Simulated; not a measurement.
# Ba4Er7Ni4O20, a composed functional: a self-consistent calculation at fixed positions

Program: an electronic-structure code (development build), plane waves with its own PAW datasets. The cell is a crystal's, with a point defect. It was generated, and needn't be a real material.

## Input

Lengths are in Å, energies in eV and positions fractional. Keys for the starting density, mixing and convergence are left out.

```yaml
crystal:
  lattice:
    - [3.640442, 5.576423, 0.02264]
    - [3.660318, -5.589437, -0.006844]
    - [-0.023763, -0.02904, -10.971701]
  atoms:
    - { symbol: Ba, position: [0.014222, 0.000273, 0.003365] }
    - { symbol: Ba, position: [0.487057, 0.988704, 0.498095] }
    - { symbol: Ba, position: [0.500348, 0.503067, 0.003383] }
    - { symbol: Ba, position: [0.994875, 0.498685, 0.500641] }
    - { symbol: Er, position: [0.255921, 0.247772, 0.299003] }
    - { symbol: Er, position: [0.735406, 0.25167, 0.797512] }
    - { symbol: Er, position: [0.263433, 0.751761, 0.795773] }
    - { symbol: Er, position: [0.741022, 0.247532, 0.199606] }
    - { symbol: Er, position: [0.252218, 0.259176, 0.69535] }
    - { symbol: Er, position: [0.253425, 0.751772, 0.20441] }
    - { symbol: Er, position: [0.753757, 0.743951, 0.711319] }
    - { symbol: Ni, position: [0.508925, 0.006015, 0.007259] }
    - { symbol: Ni, position: [0.995898, 0.997065, 0.503734] }
    - { symbol: Ni, position: [0.988975, 0.494272, 0.995846] }
    - { symbol: Ni, position: [0.510497, 0.497812, 0.501569] }
    - { symbol: O, position: [0.395581, 0.133359, 0.150961] }
    - { symbol: O, position: [0.882419, 0.134621, 0.648826] }
    - { symbol: O, position: [0.873938, 0.629717, 0.148227] }
    - { symbol: O, position: [0.385945, 0.632176, 0.649188] }
    - { symbol: O, position: [0.112187, 0.376468, 0.134535] }
    - { symbol: O, position: [0.617986, 0.374172, 0.644723] }
    - { symbol: O, position: [0.626501, 0.882992, 0.154883] }
    - { symbol: O, position: [0.113635, 0.873506, 0.647401] }
    - { symbol: O, position: [0.62305, 0.375804, 0.356366] }
    - { symbol: O, position: [0.13506, 0.391924, 0.849082] }
    - { symbol: O, position: [0.141339, 0.889424, 0.348358] }
    - { symbol: O, position: [0.62416, 0.886164, 0.846294] }
    - { symbol: O, position: [0.873879, 0.123227, 0.349708] }
    - { symbol: O, position: [0.360815, 0.116316, 0.850709] }
    - { symbol: O, position: [0.388663, 0.628536, 0.360463] }
    - { symbol: O, position: [0.870682, 0.614892, 0.851622] }
    - { symbol: O, position: [0.750523, 0.249151, 0.996351] }
    - { symbol: O, position: [0.265836, 0.257025, 0.494679] }
    - { symbol: O, position: [0.265577, 0.744801, 0.998189] }
    - { symbol: O, position: [0.740352, 0.743313, 0.495762] }
kpoints:
  mp_grid: { grid: [3, 3, 2], shift: [0.5, 0.0, 0.5] }
magnetization:
  spin_polarized: false
scf:
  occupations: { method: fermi_dirac, width: 0.0356 }
  lower_state_search: "off"
hamiltonian:
  pseudopotentials: { kind: paw }
  xc: { exchange: { rpbe: 0.35, b88: 0.65 }, correlation: lyp }
basis:
  ecutwfc: 420
```

## Result

- Free energy: -143369.2535 eV per cell, -4096.2644 eV per atom (its zero depends on the PAW datasets)
- Energy extrapolated to zero smearing: -143368.9163 eV per cell
- Valence electrons: 386
- k-points at the start of the run: 9
- Spin: not polarised

Electrons near each atom are the smooth valence density's integral over a sphere (radii in Å: Ba 1.40, Er 1.40, Ni 1.38, O 0.95). The spheres may overlap, only waves up to 11 Å⁻¹ are summed, and the values aren't ionic charges.

| Atom | Electrons |
|---|---|
| Ba 1 | 7.44 |
| Ba 2 | 7.46 |
| Ba 3 | 7.45 |
| Ba 4 | 7.44 |
| Er 5 | 20.25 |
| Er 6 | 20.34 |
| Er 7 | 20.36 |
| Er 8 | 20.31 |
| Er 9 | 20.31 |
| Er 10 | 20.22 |
| Er 11 | 20.37 |
| Ni 12 | 18.48 |
| Ni 13 | 18.02 |
| Ni 14 | 18.44 |
| Ni 15 | 18.77 |
| O 16 | 5.75 |
| O 17 | 5.69 |
| O 18 | 5.55 |
| O 19 | 5.73 |
| O 20 | 5.68 |
| O 21 | 5.74 |
| O 22 | 5.57 |
| O 23 | 5.71 |
| O 24 | 5.63 |
| O 25 | 5.70 |
| O 26 | 5.66 |
| O 27 | 5.73 |
| O 28 | 5.60 |
| O 29 | 5.71 |
| O 30 | 5.61 |
| O 31 | 5.75 |
| O 32 | 5.92 |
| O 33 | 5.87 |
| O 34 | 5.82 |
| O 35 | 5.76 |

Long-wave Fourier components of the smooth valence density, as its integral over the cell times exp(-iG·r), in electrons:

| h k l | d, Å | Re | Im |
|---|---|---|---|
| 0 0 1 | 10.972 | 5.58 | 20.3 |
| 0 1 0 | 6.120 | -1.39 | -20.2 |
| 1 0 0 | 6.100 | -7.88 | -16.0 |
| 1 -1 0 | 5.583 | -19.4 | -3.99 |
| 0 0 2 | 5.486 | -19.8 | -11.5 |
| 0 1 -1 | 5.347 | 18.9 | 9.43 |
| 1 0 -1 | 5.346 | 17.6 | 6.78 |
| 0 1 1 | 5.343 | -18.0 | 0.22 |
| 1 0 1 | 5.317 | -16.8 | 9.63 |
| 1 -1 -1 | 4.986 | -97.7 | -16.3 |
| 1 -1 1 | 4.965 | -100 | 19.6 |
| 1 0 -2 | 4.092 | -5.76 | 15.3 |
| 0 1 -2 | 4.087 | -8.37 | 11.1 |
| 0 1 2 | 4.084 | 4.14 | 8.52 |

This state isn't known to be the ground state.
